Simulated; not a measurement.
# Cl6Sc2Cs2, PBE: a self-consistent calculation at fixed positions

Program: an electronic-structure code (development build), plane waves with its own PAW datasets. The cell matches entry 4343633 of the Crystallography Open Database, at 1.006 times its volume per atom.

## Input

Lengths are in Å, energies in eV and positions fractional. Keys for the starting density, mixing and convergence are left out.

```yaml
crystal:
  lattice:
    - [7.365182, 0.0, 0.0]
    - [-3.682591, 6.378438, 0.0]
    - [0.0, 0.0, 6.057486]
  atoms:
    - { symbol: Cl, position: [0.1611, 0.8389, 0.25] }
    - { symbol: Cl, position: [0.3222, 0.1611, 0.75] }
    - { symbol: Cl, position: [0.1611, 0.3222, 0.25] }
    - { symbol: Cl, position: [0.8389, 0.1611, 0.75] }
    - { symbol: Cl, position: [0.6778, 0.8389, 0.25] }
    - { symbol: Cl, position: [0.8389, 0.6778, 0.75] }
    - { symbol: Sc, position: [0.0, 0.0, 0.0] }
    - { symbol: Sc, position: [0.0, 0.0, 0.5] }
    - { symbol: Cs, position: [0.3333, 0.6667, 0.75] }
    - { symbol: Cs, position: [0.6666, 0.3333, 0.25] }
kpoints:
  mp_grid: { grid: [3, 3, 3], shift: [0.0, 0.0, 0.5] }
magnetization:
  spin_polarized: false
scf:
  occupations: { method: fermi_dirac }
  lower_state_search: "off"
hamiltonian:
  pseudopotentials: { kind: paw }
  xc: pbe
basis:
  ecutwfc: 420
```

## Result

- Free energy: -22110.0419 eV per cell, -2211.0042 eV per atom (its zero depends on the PAW datasets)
- Energy extrapolated to zero smearing: -22109.9546 eV per cell
- Valence electrons: 82
- k-points at the start of the run: 8
- Spin: not polarised

Electrons near each atom are the smooth valence density's integral over a sphere (radii in Å: Cl 1.28, Sc 1.40, Cs 1.40). The spheres may overlap, only waves up to 11 Å⁻¹ are summed, and the values aren't ionic charges.

| Atom | Electrons |
|---|---|
| Cl 1 | 6.27 |
| Cl 2 | 6.27 |
| Cl 3 | 6.27 |
| Cl 4 | 6.27 |
| Cl 5 | 6.27 |
| Cl 6 | 6.27 |
| Sc 7 | 9.74 |
| Sc 8 | 9.74 |
| Cs 9 | 6.68 |
| Cs 10 | 6.68 |

Long-wave Fourier components of the smooth valence density, as its integral over the cell times exp(-iG·r), in electrons:

| h k l | d, Å | Re | Im |
|---|---|---|---|
| 0 1 0 | 6.378 | 19.6 | 0.00 |
| 1 0 0 | 6.378 | 19.6 | 0.00 |
| 1 -1 0 | 6.378 | 19.6 | 0.00 |
| 0 1 1 | 4.392 | -0.72 | 0.00 |
| 0 1 -1 | 4.392 | 0.72 | 0.00 |
| 1 0 1 | 4.392 | 0.72 | 0.00 |
| 1 0 -1 | 4.392 | -0.72 | 0.00 |
| 1 -1 1 | 4.392 | -0.72 | 0.00 |
| 1 -1 -1 | 4.392 | 0.72 | 0.00 |
| 1 1 0 | 3.683 | 14.4 | 0.00 |
| 1 -2 0 | 3.683 | 14.4 | 0.00 |
| 2 -1 0 | 3.683 | 14.4 | 0.01 |
| 0 2 0 | 3.189 | -1.31 | 0.00 |
| 2 0 0 | 3.189 | -1.31 | 0.00 |

This state isn't known to be the ground state.
